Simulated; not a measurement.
# B4Au4Co4, r2SCAN: a self-consistent calculation at fixed positions

Program: an electronic-structure code (development build), plane waves with its own PAW datasets. The cell is a known structure type with other elements put in, at an estimated volume. It was generated, and needn't be a real material.

## Input

Lengths are in Å, energies in eV and positions fractional. Keys for the starting density, mixing and convergence are left out.

```yaml
crystal:
  lattice:
    - [5.810605, 0.0, 0.0]
    - [0.0, 3.239576, 0.0]
    - [0.0, 0.0, 6.727962]
  atoms:
    - { symbol: B, position: [0.765, 0.25, 0.623] }
    - { symbol: B, position: [0.735, 0.75, 0.123] }
    - { symbol: B, position: [0.265, 0.25, 0.877] }
    - { symbol: B, position: [0.235, 0.75, 0.377] }
    - { symbol: Au, position: [0.021, 0.25, 0.18] }
    - { symbol: Au, position: [0.479, 0.75, 0.68] }
    - { symbol: Au, position: [0.521, 0.25, 0.32] }
    - { symbol: Au, position: [0.979, 0.75, 0.82] }
    - { symbol: Co, position: [0.142, 0.25, 0.561] }
    - { symbol: Co, position: [0.358, 0.75, 0.061] }
    - { symbol: Co, position: [0.642, 0.25, 0.939] }
    - { symbol: Co, position: [0.858, 0.75, 0.439] }
kpoints:
  mp_grid: { grid: [3, 6, 3], shift: [0.0, 0.0, 0.5] }
magnetization:
  spin_polarized: false
scf:
  occupations: { method: fermi_dirac }
  lower_state_search: "off"
hamiltonian:
  pseudopotentials: { kind: paw }
  xc: r2scan
basis:
  ecutwfc: 500
```

## Result

- Free energy: -73801.6389 eV per cell, -6150.1366 eV per atom (its zero depends on the PAW datasets)
- Energy extrapolated to zero smearing: -73801.4908 eV per cell
- Valence electrons: 156
- k-points at the start of the run: 16
- Spin: not polarised

Electrons near each atom are the smooth valence density's integral over a sphere (radii in Å: B 1.15, Au 1.40, Co 1.39). The spheres may overlap, only waves up to 11 Å⁻¹ are summed, and the values aren't ionic charges.

| Atom | Electrons |
|---|---|
| B 1 | 2.92 |
| B 2 | 2.92 |
| B 3 | 2.92 |
| B 4 | 2.92 |
| Au 5 | 18.24 |
| Au 6 | 18.24 |
| Au 7 | 18.24 |
| Au 8 | 18.24 |
| Co 9 | 17.37 |
| Co 10 | 17.37 |
| Co 11 | 17.37 |
| Co 12 | 17.37 |

Long-wave Fourier components of the smooth valence density, as its integral over the cell times exp(-iG·r), in electrons:

| h k l | d, Å | Re | Im |
|---|---|---|---|
| 1 0 1 | 4.398 | -9.52 | 0.00 |
| 1 0 -1 | 4.398 | -9.52 | 0.00 |
| 0 0 2 | 3.364 | 6.09 | 0.00 |
| 0 1 1 | 2.919 | -19.1 | 0.00 |
| 0 1 -1 | 2.919 | 19.1 | 0.00 |
| 1 0 2 | 2.911 | -26.5 | 0.00 |
| 1 0 -2 | 2.911 | 26.5 | 0.00 |
| 2 0 0 | 2.905 | 28.4 | 0.00 |
| 2 0 1 | 2.667 | 6.90 | 0.00 |
| 2 0 -1 | 2.667 | -6.90 | 0.00 |
| 1 1 1 | 2.608 | 28.5 | 0.00 |
| 1 1 -1 | 2.608 | 28.5 | 0.00 |
| 1 -1 1 | 2.608 | -28.5 | 0.00 |
| 1 -1 -1 | 2.608 | -28.5 | 0.00 |

This state isn't known to be the ground state.
